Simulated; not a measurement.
# Br8Lu4, PBE: a self-consistent calculation at fixed positions

Program: an electronic-structure code (development build), plane waves with its own PAW datasets. The cell is a known structure type with other elements put in, then strained and with its atoms displaced. It was generated, and needn't be a real material.

## Input

Lengths are in Å, energies in eV and positions fractional. Keys for the starting density, mixing and convergence are left out.

```yaml
crystal:
  lattice:
    - [8.813091, 0.006363, -0.0009]
    - [0.007898, 10.915662, -0.00757]
    - [-0.000421, -0.00285, 4.111508]
  atoms:
    - { symbol: Br, position: [0.157353, 0.127169, 0.377142] }
    - { symbol: Br, position: [0.887304, 0.856752, 0.800525] }
    - { symbol: Br, position: [0.661482, 0.417577, 0.744098] }
    - { symbol: Br, position: [0.392217, 0.628717, 0.351294] }
    - { symbol: Br, position: [0.829966, 0.619521, 0.357469] }
    - { symbol: Br, position: [0.11289, 0.409398, 0.687804] }
    - { symbol: Br, position: [0.361583, 0.899691, 0.698804] }
    - { symbol: Br, position: [0.669488, 0.141558, 0.226171] }
    - { symbol: Lu, position: [0.120884, 0.789393, 0.157006] }
    - { symbol: Lu, position: [0.890806, 0.206313, 0.878441] }
    - { symbol: Lu, position: [0.646451, 0.694186, 0.794434] }
    - { symbol: Lu, position: [0.36254, 0.317709, 0.300424] }
kpoints:
  mp_grid: { grid: [2, 2, 5], shift: [0.5, 0.5, 0.0] }
magnetization:
  spin_polarized: false
scf:
  occupations: { method: fermi_dirac }
  lower_state_search: "off"
hamiltonian:
  pseudopotentials: { kind: paw }
  xc: pbe
basis:
  ecutwfc: 420
```

## Result

- Free energy: -81207.4878 eV per cell, -6767.2906 eV per atom (its zero depends on the PAW datasets)
- Energy extrapolated to zero smearing: -81207.3603 eV per cell
- Valence electrons: 156
- k-points at the start of the run: 10
- Spin: not polarised

Electrons near each atom are the smooth valence density's integral over a sphere (radii in Å: Br 1.40, Lu 1.40). The spheres may overlap, only waves up to 11 Å⁻¹ are summed, and the values aren't ionic charges.

| Atom | Electrons |
|---|---|
| Br 1 | 6.08 |
| Br 2 | 6.17 |
| Br 3 | 6.07 |
| Br 4 | 6.07 |
| Br 5 | 6.19 |
| Br 6 | 6.06 |
| Br 7 | 6.03 |
| Br 8 | 6.14 |
| Lu 9 | 22.66 |
| Lu 10 | 22.71 |
| Lu 11 | 22.78 |
| Lu 12 | 22.60 |

Long-wave Fourier components of the smooth valence density, as its integral over the cell times exp(-iG·r), in electrons:

| h k l | d, Å | Re | Im |
|---|---|---|---|
| 0 1 0 | 10.916 | -8.24 | 2.47 |
| 1 0 0 | 8.813 | 6.39 | 1.84 |
| 1 1 0 | 6.862 | 15.7 | -4.40 |
| 1 -1 0 | 6.852 | 23.6 | -1.33 |
| 0 2 0 | 5.458 | -63.9 | -0.14 |
| 1 2 0 | 4.643 | 27.8 | -2.65 |
| 1 -2 0 | 4.637 | -46.4 | -1.80 |
| 2 0 0 | 4.407 | -10.9 | 0.77 |
| 0 0 1 | 4.112 | 14.8 | 0.06 |
| 2 1 0 | 4.088 | 55.8 | -0.59 |
| 2 -1 0 | 4.084 | -48.3 | 3.54 |
| 0 1 -1 | 3.849 | 17.7 | 6.94 |
| 0 1 1 | 3.846 | 2.60 | 6.20 |
| 1 0 -1 | 3.726 | 64.2 | 13.3 |

This state isn't known to be the ground state.
